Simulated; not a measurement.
# B3Pt9Li3, PBE: a self-consistent calculation at fixed positions

Program: an electronic-structure code (development build), plane waves with its own PAW datasets. The cell is disordered. It was generated, and needn't be a real material.

## Input

Lengths are in Å, energies in eV and positions fractional. Keys for the starting density, mixing and convergence are left out.

```yaml
crystal:
  lattice:
    - [5.766224, -0.208943, 0.067855]
    - [-0.920874, 7.265549, 1.721206]
    - [0.498263, 0.482479, 5.598754]
  atoms:
    - { symbol: B, position: [0.377496, 0.872, 0.799221] }
    - { symbol: B, position: [0.310113, 0.200494, 0.636712] }
    - { symbol: B, position: [0.066557, 0.351259, 0.682948] }
    - { symbol: Pt, position: [0.917901, 0.108989, 0.055473] }
    - { symbol: Pt, position: [0.353381, 0.536219, 0.815092] }
    - { symbol: Pt, position: [0.650875, 0.309828, 0.774636] }
    - { symbol: Pt, position: [0.600379, 0.834208, 0.454995] }
    - { symbol: Pt, position: [0.695244, 0.787795, 0.014577] }
    - { symbol: Pt, position: [0.588567, 0.218275, 0.302735] }
    - { symbol: Li, position: [0.924285, 0.633261, 0.533967] }
    - { symbol: Li, position: [0.183624, 0.310667, 0.262475] }
    - { symbol: Li, position: [0.253581, 0.664524, 0.189915] }
    - { symbol: Pt, position: [0.910149, 0.507015, 0.01227] }
    - { symbol: Pt, position: [0.872025, 0.075502, 0.612559] }
    - { symbol: Pt, position: [0.212455, 0.95687, 0.340845] }
kpoints:
  mp_grid: { grid: [3, 3, 4], shift: [0.0, 0.5, 0.5] }
magnetization:
  spin_polarized: false
scf:
  occupations: { method: fermi_dirac }
  lower_state_search: "off"
hamiltonian:
  pseudopotentials: { kind: paw }
  xc: pbe
basis:
  ecutwfc: 420
```

## Result

- Free energy: -113784.8843 eV per cell, -7585.6590 eV per atom (its zero depends on the PAW datasets)
- Energy extrapolated to zero smearing: -113784.7042 eV per cell
- Valence electrons: 180
- k-points at the start of the run: 18
- Spin: not polarised

Electrons near each atom are the smooth valence density's integral over a sphere (radii in Å: B 1.15, Pt 1.40, Li 1.40). The spheres may overlap, only waves up to 11 Å⁻¹ are summed, and the values aren't ionic charges.

| Atom | Electrons |
|---|---|
| B 1 | 2.29 |
| B 2 | 2.45 |
| B 3 | 2.66 |
| Pt 4 | 17.15 |
| Pt 5 | 16.97 |
| Pt 6 | 17.07 |
| Pt 7 | 17.10 |
| Pt 8 | 16.97 |
| Pt 9 | 17.08 |
| Li 10 | 3.01 |
| Li 11 | 3.37 |
| Li 12 | 3.07 |
| Pt 13 | 17.02 |
| Pt 14 | 17.13 |
| Pt 15 | 16.95 |

Long-wave Fourier components of the smooth valence density, as its integral over the cell times exp(-iG·r), in electrons:

| h k l | d, Å | Re | Im |
|---|---|---|---|
| 0 1 0 | 7.044 | 16.8 | -11.1 |
| 1 0 0 | 5.635 | -5.56 | 35.5 |
| 0 0 1 | 5.322 | 10.2 | 1.38 |
| 0 1 1 | 5.100 | -24.1 | -25.2 |
| 1 -1 0 | 4.885 | -3.14 | 19.1 |
| 1 0 1 | 4.200 | 9.92 | 9.74 |
| 1 1 0 | 4.036 | 17.4 | 0.36 |
| 1 1 1 | 3.792 | -15.8 | 15.5 |
| 1 -1 -1 | 3.771 | 20.9 | -1.37 |
| 0 1 -1 | 3.714 | -33.0 | 25.9 |
| 1 0 -1 | 3.606 | 21.1 | 14.4 |
| 0 2 0 | 3.522 | 1.68 | -2.36 |
| 0 2 1 | 3.495 | 7.32 | -1.05 |
| 1 -1 1 | 3.448 | -13.8 | 10.1 |

This state isn't known to be the ground state.
